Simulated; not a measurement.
# Ir3B2, a composed functional: a self-consistent calculation at fixed positions

Program: an electronic-structure code (development build), plane waves with its own PAW datasets. The cell is a crystal's, with a point defect. It was generated, and needn't be a real material.

## Input

Lengths are in Å, energies in eV and positions fractional. Keys for the starting density, mixing and convergence are left out.

```yaml
crystal:
  lattice:
    - [2.555461, 4.528823, 0.058187]
    - [-2.930273, 4.745221, -0.070106]
    - [0.07601, -0.004077, 3.315614]
  atoms:
    - { symbol: Ir, position: [0.440395, 0.578343, 0.498167] }
    - { symbol: Ir, position: [0.431395, 0.991563, 0.558398] }
    - { symbol: Ir, position: [0.919681, 0.485766, 0.503121] }
    - { symbol: B, position: [0.364738, 0.342627, 0.948765] }
    - { symbol: B, position: [0.666643, 0.627851, 0.956088] }
kpoints:
  mp_grid: { grid: [2, 2, 3], shift: [0, 0, 0] }
magnetization:
  spin_polarized: false
scf:
  occupations: { method: gaussian, width: 0.0152 }
hamiltonian:
  pseudopotentials: { kind: paw }
  xc: { preset: r2scan0, exx: 0.093 }
basis:
  ecutwfc: 500
```

## Result

The hybrid ran on the mesh above. Its free energy and density were then corrected to a 4×4×5 mesh, by adding the change that an r2SCAN run showed between the two meshes.

- Free energy: -36149.9590 eV per cell, -7229.9918 eV per atom (its zero depends on the PAW datasets)
- Valence electrons: 57
- k-points at the start of the run: 8
- Spin: not polarised

Electrons near each atom are the smooth valence density's integral over a sphere (radii in Å: Ir 1.40, B 1.15). The spheres may overlap, only waves up to 11 Å⁻¹ are summed, and the values aren't ionic charges.

| Atom | Electrons |
|---|---|
| Ir 1 | 16.67 |
| Ir 2 | 16.11 |
| Ir 3 | 16.46 |
| B 4 | 2.61 |
| B 5 | 3.55 |

Long-wave Fourier components of the smooth valence density, as its integral over the cell times exp(-iG·r), in electrons:

| h k l | d, Å | Re | Im |
|---|---|---|---|
| 0 1 0 | 4.881 | -14.6 | 5.75 |
| 1 1 0 | 4.626 | -10.7 | -15.3 |
| 1 0 0 | 4.551 | -15.1 | -3.55 |
| 0 0 1 | 3.313 | -28.9 | 5.06 |
| 0 1 -1 | 2.795 | 7.40 | -6.79 |
| 1 2 0 | 2.783 | -6.28 | 6.54 |
| 1 -1 0 | 2.734 | -8.51 | -0.70 |
| 1 0 1 | 2.729 | 8.15 | -0.59 |
| 1 1 1 | 2.694 | 6.87 | 6.55 |
| 1 1 -1 | 2.693 | 3.68 | 13.1 |
| 0 1 1 | 2.690 | 7.05 | -1.25 |
| 1 0 -1 | 2.631 | 5.50 | 5.35 |
| 2 1 0 | 2.599 | -5.12 | -3.14 |
| 0 2 0 | 2.440 | 19.6 | -4.51 |

This state isn't known to be the ground state.
